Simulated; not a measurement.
# Nb2O8La2, a composed functional: a self-consistent calculation at fixed positions

Program: an electronic-structure code (development build), plane waves with its own PAW datasets. The cell is a known structure type with other elements put in, then strained and with its atoms displaced. It was generated, and needn't be a real material.

## Input

Lengths are in Å, energies in eV and positions fractional. Keys for the starting density, mixing and convergence are left out.

```yaml
crystal:
  lattice:
    - [3.765056, 5.857775, -0.090313]
    - [3.686691, -5.807524, 0.125164]
    - [3.500995, 0.098601, -3.911967]
  atoms:
    - { symbol: Nb, position: [0.105398, 0.88729, 0.750994] }
    - { symbol: Nb, position: [0.904909, 0.116482, 0.234868] }
    - { symbol: O, position: [0.783284, 0.720061, 0.217039] }
    - { symbol: O, position: [0.283993, 0.219639, 0.290496] }
    - { symbol: O, position: [0.206758, 0.270666, 0.79794] }
    - { symbol: O, position: [0.712397, 0.777489, 0.707947] }
    - { symbol: O, position: [0.047064, 0.637056, 0.669241] }
    - { symbol: O, position: [0.370648, 0.951198, 0.836584] }
    - { symbol: O, position: [0.955294, 0.370427, 0.345709] }
    - { symbol: O, position: [0.622702, 0.054817, 0.162528] }
    - { symbol: La, position: [0.627098, 0.364687, 0.749403] }
    - { symbol: La, position: [0.375713, 0.629384, 0.242684] }
kpoints:
  mp_grid: { grid: [4, 4, 5], shift: [0.0, 0.5, 0.0] }
magnetization:
  spin_polarized: false
scf:
  occupations: { method: fermi_dirac }
  lower_state_search: "off"
hamiltonian:
  pseudopotentials: { kind: paw }
  xc:
    exchange: { pbe: { weight: 1.0, kappa: 0.491, mu: 0.2009 } }
    correlation: pbe
basis:
  ecutwfc: 420
```

## Result

- Free energy: -26041.4792 eV per cell, -2170.1233 eV per atom (its zero depends on the PAW datasets)
- Energy extrapolated to zero smearing: -26041.4792 eV per cell
- Valence electrons: 96
- k-points at the start of the run: 40
- Spin: not polarised

Electrons near each atom are the smooth valence density's integral over a sphere (radii in Å: Nb 1.40, O 0.95, La 1.40). The spheres may overlap, only waves up to 11 Å⁻¹ are summed, and the values aren't ionic charges.

| Atom | Electrons |
|---|---|
| Nb 1 | 11.73 |
| Nb 2 | 11.55 |
| O 3 | 5.67 |
| O 4 | 5.66 |
| O 5 | 5.71 |
| O 6 | 5.65 |
| O 7 | 5.73 |
| O 8 | 5.66 |
| O 9 | 5.69 |
| O 10 | 5.63 |
| La 11 | 8.26 |
| La 12 | 8.24 |

Long-wave Fourier components of the smooth valence density, as its integral over the cell times exp(-iG·r), in electrons:

| h k l | d, Å | Re | Im |
|---|---|---|---|
| 1 -1 0 | 5.829 | 4.78 | -0.59 |
| 0 1 0 | 5.059 | 8.18 | -0.40 |
| 1 0 0 | 5.001 | 8.37 | -0.56 |
| 1 0 1 | 4.845 | 2.72 | -0.14 |
| 0 1 1 | 4.716 | -3.16 | -0.06 |
| 0 0 1 | 3.926 | 1.01 | 0.16 |
| 1 1 1 | 3.719 | 0.45 | 0.56 |
| 1 -1 1 | 3.315 | 24.2 | 0.03 |
| 1 -2 0 | 3.211 | -7.23 | -0.66 |
| 1 -1 -1 | 3.201 | -23.3 | 1.33 |
| 2 -1 1 | 3.177 | 10.1 | -0.92 |
| 2 -1 0 | 3.166 | -5.11 | 0.27 |
| 2 0 1 | 3.157 | 22.6 | -0.38 |
| 0 2 1 | 3.113 | -20.7 | -1.65 |

This state isn't known to be the ground state.
